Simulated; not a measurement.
# Sc2B4, r2SCAN: a self-consistent calculation at fixed positions

Program: an electronic-structure code (development build), plane waves with its own PAW datasets. The cell is a known structure type with other elements put in, at an estimated volume. It was generated, and needn't be a real material.

## Input

Lengths are in Å, energies in eV and positions fractional. Keys for the starting density, mixing and convergence are left out.

```yaml
crystal:
  lattice:
    - [3.3255, 0.0, 0.0]
    - [1.66275, -6.530316, 0.0]
    - [0.0, 0.0, -3.280802]
  atoms:
    - { symbol: Sc, position: [0.106, 0.788, 0.75] }
    - { symbol: Sc, position: [0.894, 0.212, 0.25] }
    - { symbol: B, position: [0.75, 0.5, 0.75] }
    - { symbol: B, position: [0.25, 0.5, 0.25] }
    - { symbol: B, position: [0.355, 0.29, 0.75] }
    - { symbol: B, position: [0.645, 0.71, 0.25] }
kpoints:
  mp_grid: { grid: [6, 3, 6], shift: [0.5, 0.0, 0.0] }
magnetization:
  spin_polarized: false
scf:
  occupations: { method: cold, width: 0.1796 }
  lower_state_search: "off"
hamiltonian:
  pseudopotentials: { kind: paw }
  xc: r2scan
basis:
  ecutwfc: 500
```

## Result

- Free energy: -4905.7801 eV per cell, -817.6300 eV per atom (its zero depends on the PAW datasets)
- Energy extrapolated to zero smearing: -4905.7827 eV per cell
- Valence electrons: 34
- k-points at the start of the run: 36
- Spin: not polarised

Electrons near each atom are the smooth valence density's integral over a sphere (radii in Å: Sc 1.40, B 1.15). The spheres may overlap, only waves up to 11 Å⁻¹ are summed, and the values aren't ionic charges.

| Atom | Electrons |
|---|---|
| Sc 1 | 9.90 |
| Sc 2 | 9.90 |
| B 3 | 2.69 |
| B 4 | 2.69 |
| B 5 | 2.75 |
| B 6 | 2.75 |

Long-wave Fourier components of the smooth valence density, as its integral over the cell times exp(-iG·r), in electrons:

| h k l | d, Å | Re | Im |
|---|---|---|---|
| 0 1 0 | 6.530 | -1.81 | 0.00 |
| 0 2 0 | 3.265 | -12.2 | 0.00 |
| 1 0 0 | 3.223 | 8.63 | 0.00 |
| 1 1 0 | 3.223 | 8.64 | 0.00 |
| 0 1 1 | 2.932 | -9.45 | 0.00 |
| 0 1 -1 | 2.932 | 9.45 | 0.00 |
| 1 2 0 | 2.643 | -2.89 | 0.00 |
| 1 -1 0 | 2.643 | -2.88 | 0.00 |
| 0 2 1 | 2.314 | -5.04 | 0.00 |
| 0 2 -1 | 2.314 | 5.04 | 0.00 |
| 1 0 1 | 2.299 | 5.65 | 0.00 |
| 1 0 -1 | 2.299 | -5.65 | 0.00 |
| 1 1 1 | 2.299 | -5.65 | 0.00 |
| 1 1 -1 | 2.299 | 5.65 | 0.00 |

This state isn't known to be the ground state.
